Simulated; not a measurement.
# Ti2Te4, a composed functional: a self-consistent calculation at fixed positions

Program: an electronic-structure code (development build), plane waves with its own PAW datasets. The cell is a known structure type with other elements put in, then strained and with its atoms displaced. It was generated, and needn't be a real material.

## Input

Lengths are in Å, energies in eV and positions fractional. Keys for the starting density, mixing and convergence are left out.

```yaml
crystal:
  lattice:
    - [1.775075, 3.033429, 0.015628]
    - [-1.792054, 3.043232, 0.021838]
    - [-0.024665, 0.085914, 13.595865]
  atoms:
    - { symbol: Ti, position: [0.240117, 0.372248, 0.266434] }
    - { symbol: Ti, position: [0.639717, 0.659742, 0.757476] }
    - { symbol: Te, position: [0.347213, 0.291057, 0.624766] }
    - { symbol: Te, position: [0.711915, 0.636529, 0.119166] }
    - { symbol: Te, position: [0.328885, 0.298283, 0.893893] }
    - { symbol: Te, position: [0.65292, 0.668786, 0.381436] }
kpoints:
  mp_grid: { grid: [6, 6, 2], shift: [0.0, 0.5, 0.0] }
magnetization:
  spin_polarized: false
scf:
  occupations: { method: fermi_dirac }
  lower_state_search: "off"
hamiltonian:
  pseudopotentials: { kind: paw }
  xc: { exchange: r2scan, correlation: pbe }
basis:
  ecutwfc: 500
```

## Result

- Free energy: -32989.0474 eV per cell, -5498.1746 eV per atom (its zero depends on the PAW datasets)
- Energy extrapolated to zero smearing: -32989.0052 eV per cell
- Valence electrons: 88
- k-points at the start of the run: 36
- Spin: not polarised

Electrons near each atom are the smooth valence density's integral over a sphere (radii in Å: Ti 1.40, Te 1.40). The spheres may overlap, only waves up to 11 Å⁻¹ are summed, and the values aren't ionic charges.

| Atom | Electrons |
|---|---|
| Ti 1 | 11.13 |
| Ti 2 | 10.92 |
| Te 3 | 14.24 |
| Te 4 | 14.15 |
| Te 5 | 14.22 |
| Te 6 | 14.41 |

Long-wave Fourier components of the smooth valence density, as its integral over the cell times exp(-iG·r), in electrons:

| h k l | d, Å | Re | Im |
|---|---|---|---|
| 0 0 1 | 13.595 | 0.51 | -0.47 |
| 0 0 2 | 6.798 | -15.4 | 2.77 |
| 0 0 3 | 4.532 | 4.98 | 0.33 |
| 0 0 4 | 3.399 | -25.2 | 0.19 |
| 0 1 0 | 3.084 | -25.6 | -1.90 |
| 1 0 0 | 3.069 | -22.2 | -0.84 |
| 1 1 0 | 3.038 | -30.4 | -4.48 |
| 0 1 1 | 3.013 | 9.84 | 4.45 |
| 0 1 -1 | 3.001 | -12.4 | -5.68 |
| 1 0 1 | 2.996 | 11.6 | -5.60 |
| 1 0 -1 | 2.991 | -6.84 | 7.56 |
| 1 1 1 | 2.973 | -9.87 | 1.48 |
| 1 1 -1 | 2.957 | 7.16 | -1.43 |
| 0 1 2 | 2.818 | 6.15 | -2.00 |

This state isn't known to be the ground state.
